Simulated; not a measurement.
# BaSm2O5, r2SCAN +U: a self-consistent calculation at fixed positions

Program: an electronic-structure code (development build), plane waves with its own PAW datasets. The cell is a crystal's, with a point defect. It was generated, and needn't be a real material.

## Input

Lengths are in Å, energies in eV and positions fractional. Keys for the starting density, mixing and convergence are left out.

```yaml
crystal:
  lattice:
    - [0.051151, 5.660317, 0.034472]
    - [3.717548, 0.033139, -0.033601]
    - [1.935375, 2.812814, -5.896865]
  atoms:
    - { symbol: Ba, position: [0.999192, 0.995486, 0.00364] }
    - { symbol: Sm, position: [0.705122, 0.20775, 0.593746], spin: 5.0 }
    - { symbol: Sm, position: [0.291749, 0.8174, 0.402877], spin: 5.0 }
    - { symbol: O, position: [0.115604, 0.349528, 0.290016] }
    - { symbol: O, position: [0.595012, 0.353736, 0.293618] }
    - { symbol: O, position: [0.880425, 0.64233, 0.703511] }
    - { symbol: O, position: [0.410029, 0.65197, 0.706104] }
    - { symbol: O, position: [0.494656, 0.998013, 0.003734] }
kpoints:
  mp_grid: { grid: [4, 5, 3], shift: [0.5, 0.0, 0.0] }
magnetization:
  spin_polarized: true
scf:
  occupations: { method: fermi_dirac }
hamiltonian:
  pseudopotentials: { kind: paw }
  xc: r2scan
  hubbard: { projectors: atomic, sites: [{ species: Sm, l: f, u_eff: 5.71 }] }
total_charge: 1
basis:
  ecutwfc: 500
```

## Result

- Free energy: -25339.7500 eV per cell, -3167.4688 eV per atom (its zero depends on the PAW datasets)
- Energy extrapolated to zero smearing: -25339.7169 eV per cell
- Valence electrons: 71
- k-points at the start of the run: 30
- Spin: collinear
- Total spin moment of the cell: about 7.0 μB

Electrons near each atom are the smooth valence density's integral over a sphere (radii in Å: Ba 1.40, Sm 1.40, O 0.95). The spheres may overlap, only waves up to 11 Å⁻¹ are summed, and the values aren't ionic charges. The spin moments are the program's own, from other spheres that don't overlap.

| Atom | Electrons | Spin moment, μB |
|---|---|---|
| Ba 1 | 7.31 | 0.01 |
| Sm 2 | 13.65 | 4.86 |
| Sm 3 | 13.65 | 4.85 |
| O 4 | 5.59 | -0.46 |
| O 5 | 5.56 | -0.52 |
| O 6 | 5.58 | -0.48 |
| O 7 | 5.55 | -0.55 |
| O 8 | 5.37 | -1.08 |

Long-wave Fourier components of the smooth valence density, as its integral over the cell times exp(-iG·r), in electrons:

| h k l | d, Å | Re | Im |
|---|---|---|---|
| 0 0 1 | 5.896 | -14.8 | -0.60 |
| 1 0 0 | 5.126 | -6.64 | 0.04 |
| 1 0 1 | 5.078 | -7.91 | -0.77 |
| 0 1 1 | 3.563 | 2.27 | -0.54 |
| 0 1 0 | 3.527 | 4.07 | -0.40 |
| 1 0 -1 | 3.247 | 15.0 | -0.16 |
| 1 0 2 | 3.210 | 15.3 | 0.17 |
| 1 1 1 | 3.133 | -17.2 | 1.01 |
| 1 -1 0 | 3.081 | -17.2 | -1.75 |
| 0 0 2 | 2.948 | -1.33 | -0.54 |
| 2 0 1 | 2.830 | 6.09 | 0.51 |
| 1 1 2 | 2.776 | 11.7 | 0.23 |
| 1 1 0 | 2.757 | 11.2 | -1.57 |
| 1 -1 -1 | 2.755 | 12.0 | 1.17 |

This state isn't known to be the ground state. An open f shell has many self-consistent states, and a run often ends in a higher one.
